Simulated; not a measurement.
# K2Mn2P2F2, a composed functional: a self-consistent calculation at fixed positions

Program: an electronic-structure code (development build), plane waves with its own PAW datasets. The cell is a known structure type with other elements put in, then strained and with its atoms displaced. It was generated, and needn't be a real material.

## Input

Lengths are in Å, energies in eV and positions fractional. Keys for the starting density, mixing and convergence are left out.

```yaml
crystal:
  lattice:
    - [4.120448, 0.028228, 0.018219]
    - [0.028228, 4.179461, -0.014192]
    - [0.041432, -0.032273, 9.623871]
  atoms:
    - { symbol: K, position: [0.301635, 0.268473, 0.332612] }
    - { symbol: K, position: [0.732095, 0.810551, 0.644466] }
    - { symbol: Mn, position: [0.197435, 0.696338, 0.974617] }
    - { symbol: Mn, position: [0.738342, 0.286217, 0.013247] }
    - { symbol: P, position: [0.790044, 0.753633, 0.131414] }
    - { symbol: P, position: [0.286989, 0.255192, 0.852573] }
    - { symbol: F, position: [0.224725, 0.711658, 0.485697] }
    - { symbol: F, position: [0.728289, 0.23103, 0.50335] }
kpoints:
  mp_grid: { grid: [5, 4, 2], shift: [0.0, 0.0, 0.0] }
magnetization:
  spin_polarized: false
scf:
  occupations: { method: fermi_dirac }
  lower_state_search: "off"
hamiltonian:
  pseudopotentials: { kind: paw }
  xc: { exchange: { pbe: 0.17, rpw86: 0.83 }, correlation: vwn5 }
basis:
  ecutwfc: 420
```

## Result

- Free energy: -14251.9425 eV per cell, -1781.4928 eV per atom (its zero depends on the PAW datasets)
- Energy extrapolated to zero smearing: -14251.7368 eV per cell
- Valence electrons: 72
- k-points at the start of the run: 22
- Spin: not polarised

Electrons near each atom are the smooth valence density's integral over a sphere (radii in Å: K 1.40, Mn 1.40, P 1.39, F 0.96). The spheres may overlap, only waves up to 11 Å⁻¹ are summed, and the values aren't ionic charges.

| Atom | Electrons |
|---|---|
| K 1 | 7.90 |
| K 2 | 7.94 |
| Mn 3 | 14.56 |
| Mn 4 | 14.45 |
| P 5 | 4.57 |
| P 6 | 4.50 |
| F 7 | 6.65 |
| F 8 | 6.67 |

Long-wave Fourier components of the smooth valence density, as its integral over the cell times exp(-iG·r), in electrons:

| h k l | d, Å | Re | Im |
|---|---|---|---|
| 0 0 1 | 9.623 | 11.0 | 0.23 |
| 0 0 2 | 4.812 | 31.6 | 1.91 |
| 0 1 0 | 4.179 | -6.04 | -0.91 |
| 1 0 0 | 4.120 | 0.53 | 0.94 |
| 0 1 -1 | 3.843 | 0.80 | -2.62 |
| 0 1 1 | 3.824 | -14.6 | 1.44 |
| 1 0 1 | 3.800 | 0.45 | 0.74 |
| 1 0 -1 | 3.776 | 8.05 | -0.75 |
| 0 0 3 | 3.208 | 15.7 | 2.87 |
| 0 1 -2 | 3.166 | -13.8 | 4.47 |
| 0 1 2 | 3.145 | 0.43 | -2.54 |
| 1 0 2 | 3.143 | 23.2 | 2.29 |
| 1 0 -2 | 3.116 | -15.4 | 3.03 |
| 1 1 0 | 2.954 | 15.9 | 12.8 |

This state isn't known to be the ground state.
